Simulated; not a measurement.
# Cu4S8Sr4, PBE: a self-consistent calculation at fixed positions

Program: an electronic-structure code (development build), plane waves with its own PAW datasets. The cell is a known structure type with other elements put in, at an estimated volume. It was generated, and needn't be a real material.

## Input

Lengths are in Å, energies in eV and positions fractional. Keys for the starting density, mixing and convergence are left out.

```yaml
crystal:
  lattice:
    - [13.854428, 0.0, 0.0]
    - [0.0, 4.115269, 0.0]
    - [0.0, 0.0, 6.534853]
  atoms:
    - { symbol: Cu, position: [0.4456, 0.25, 0.3921] }
    - { symbol: Cu, position: [0.0544, 0.75, 0.8921] }
    - { symbol: Cu, position: [0.9456, 0.25, 0.1079] }
    - { symbol: Cu, position: [0.5544, 0.75, 0.6079] }
    - { symbol: S, position: [0.4611, 0.25, 0.7607] }
    - { symbol: S, position: [0.0389, 0.75, 0.2607] }
    - { symbol: S, position: [0.9611, 0.25, 0.7393] }
    - { symbol: S, position: [0.5389, 0.75, 0.2393] }
    - { symbol: S, position: [0.2917, 0.25, 0.2287] }
    - { symbol: S, position: [0.2083, 0.75, 0.7287] }
    - { symbol: S, position: [0.7917, 0.25, 0.2713] }
    - { symbol: S, position: [0.7083, 0.75, 0.7713] }
    - { symbol: Sr, position: [0.13466, 0.25, 0.49373] }
    - { symbol: Sr, position: [0.36534, 0.75, 0.99373] }
    - { symbol: Sr, position: [0.63466, 0.25, 0.00627] }
    - { symbol: Sr, position: [0.86534, 0.75, 0.50627] }
kpoints:
  mp_grid: { grid: [2, 5, 3], shift: [0.0, 0.5, 0.5] }
magnetization:
  spin_polarized: false
scf:
  occupations: { method: fermi_dirac }
  lower_state_search: "off"
hamiltonian:
  pseudopotentials: { kind: paw }
  xc: pbe
basis:
  ecutwfc: 420
```

## Result

- Free energy: -47907.9195 eV per cell, -2994.2450 eV per atom (its zero depends on the PAW datasets)
- Energy extrapolated to zero smearing: -47907.6126 eV per cell
- Valence electrons: 164
- k-points at the start of the run: 12
- Spin: not polarised

Electrons near each atom are the smooth valence density's integral over a sphere (radii in Å: Cu 1.40, S 1.32, Sr 1.40). The spheres may overlap, only waves up to 11 Å⁻¹ are summed, and the values aren't ionic charges.

| Atom | Electrons |
|---|---|
| Cu 1 | 18.29 |
| Cu 2 | 18.29 |
| Cu 3 | 18.29 |
| Cu 4 | 18.29 |
| S 5 | 5.32 |
| S 6 | 5.32 |
| S 7 | 5.32 |
| S 8 | 5.32 |
| S 9 | 5.33 |
| S 10 | 5.33 |
| S 11 | 5.33 |
| S 12 | 5.33 |
| Sr 13 | 8.16 |
| Sr 14 | 8.16 |
| Sr 15 | 8.16 |
| Sr 16 | 8.16 |

Long-wave Fourier components of the smooth valence density, as its integral over the cell times exp(-iG·r), in electrons:

| h k l | d, Å | Re | Im |
|---|---|---|---|
| 2 0 0 | 6.927 | 51.5 | 0.00 |
| 1 0 1 | 5.910 | 28.7 | 0.00 |
| 1 0 -1 | 5.910 | 28.7 | 0.00 |
| 2 0 1 | 4.753 | 26.3 | 0.00 |
| 2 0 -1 | 4.753 | -26.3 | 0.00 |
| 3 0 1 | 3.771 | 45.4 | 0.00 |
| 3 0 -1 | 3.771 | 45.4 | 0.00 |
| 2 1 0 | 3.538 | 30.3 | 0.00 |
| 2 -1 0 | 3.538 | -30.3 | 0.00 |
| 0 1 1 | 3.482 | -39.4 | 0.00 |
| 0 1 -1 | 3.482 | 39.4 | 0.00 |
| 4 0 0 | 3.464 | 5.16 | 0.00 |
| 1 1 1 | 3.377 | 29.8 | 0.00 |
| 1 1 -1 | 3.377 | 29.8 | 0.00 |

This state isn't known to be the ground state.
